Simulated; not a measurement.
# Sm2Te2, PBE: a self-consistent calculation at fixed positions

Program: an electronic-structure code (development build), plane waves with its own PAW datasets. The cell is a known structure type with other elements put in, at an estimated volume. It was generated, and needn't be a real material.

## Input

Lengths are in Å, energies in eV and positions fractional. Keys for the starting density, mixing and convergence are left out.

```yaml
crystal:
  lattice:
    - [6.5190478, 3.2595239, 3.2595239]
    - [3.2595239, 6.5190478, 3.2595239]
    - [3.2595239, 3.2595239, 6.5190478]
  atoms:
    - { symbol: Sm, position: [0.0, 0.0, 0.0], spin: 6.0 }
    - { symbol: Sm, position: [0.5, 0.5, 0.5], spin: 6.0 }
    - { symbol: Te, position: [0.25, 0.25, 0.25] }
    - { symbol: Te, position: [0.75, 0.75, 0.75] }
kpoints:
  mp_grid: { grid: [5, 5, 5], shift: [0.5, 0.5, 0.5] }
magnetization:
  spin_polarized: true
scf:
  occupations: { method: gaussian, width: 0.0527 }
hamiltonian:
  pseudopotentials: { kind: paw }
  xc: pbe
basis:
  ecutwfc: 420
```

## Result

- Free energy: -30455.5456 eV per cell, -7613.8864 eV per atom (its zero depends on the PAW datasets)
- Energy extrapolated to zero smearing: -30455.5359 eV per cell
- Valence electrons: 64
- k-points at the start of the run: 19
- Spin: collinear
- Total spin moment of the cell: about 11.8 μB

Electrons near each atom are the smooth valence density's integral over a sphere (radii in Å: Sm 1.40, Te 1.40). The spheres may overlap, only waves up to 11 Å⁻¹ are summed, and the values aren't ionic charges. The spin moments are the program's own, from other spheres that don't overlap.

| Atom | Electrons | Spin moment, μB |
|---|---|---|
| Sm 1 | 13.72 | 5.77 |
| Sm 2 | 13.72 | 5.77 |
| Te 3 | 14.24 | -0.06 |
| Te 4 | 14.24 | -0.06 |

Long-wave Fourier components of the smooth valence density, as its integral over the cell times exp(-iG·r), in electrons:

| h k l | d, Å | Re | Im |
|---|---|---|---|
| 0 1 1 | 3.764 | -1.42 | 0.00 |
| 1 0 1 | 3.764 | -1.42 | 0.00 |
| 1 1 0 | 3.764 | -1.42 | 0.00 |
| 2 2 2 | 3.764 | -1.42 | 0.00 |
| 1 1 2 | 3.260 | 39.1 | 0.00 |
| 1 2 1 | 3.260 | 39.1 | 0.00 |
| 2 1 1 | 3.260 | 39.1 | 0.00 |
| 0 1 -1 | 2.305 | 27.3 | 0.00 |
| 1 0 -1 | 2.305 | 27.3 | 0.00 |
| 1 -1 0 | 2.305 | 27.3 | 0.00 |
| 3 2 3 | 2.305 | 27.3 | 0.00 |
| 3 3 2 | 2.305 | 27.3 | 0.00 |
| 2 3 3 | 2.305 | 27.3 | 0.00 |
| 0 0 2 | 1.966 | -1.33 | 0.00 |

This state isn't known to be the ground state. An open f shell has many self-consistent states, and a run often ends in a higher one.
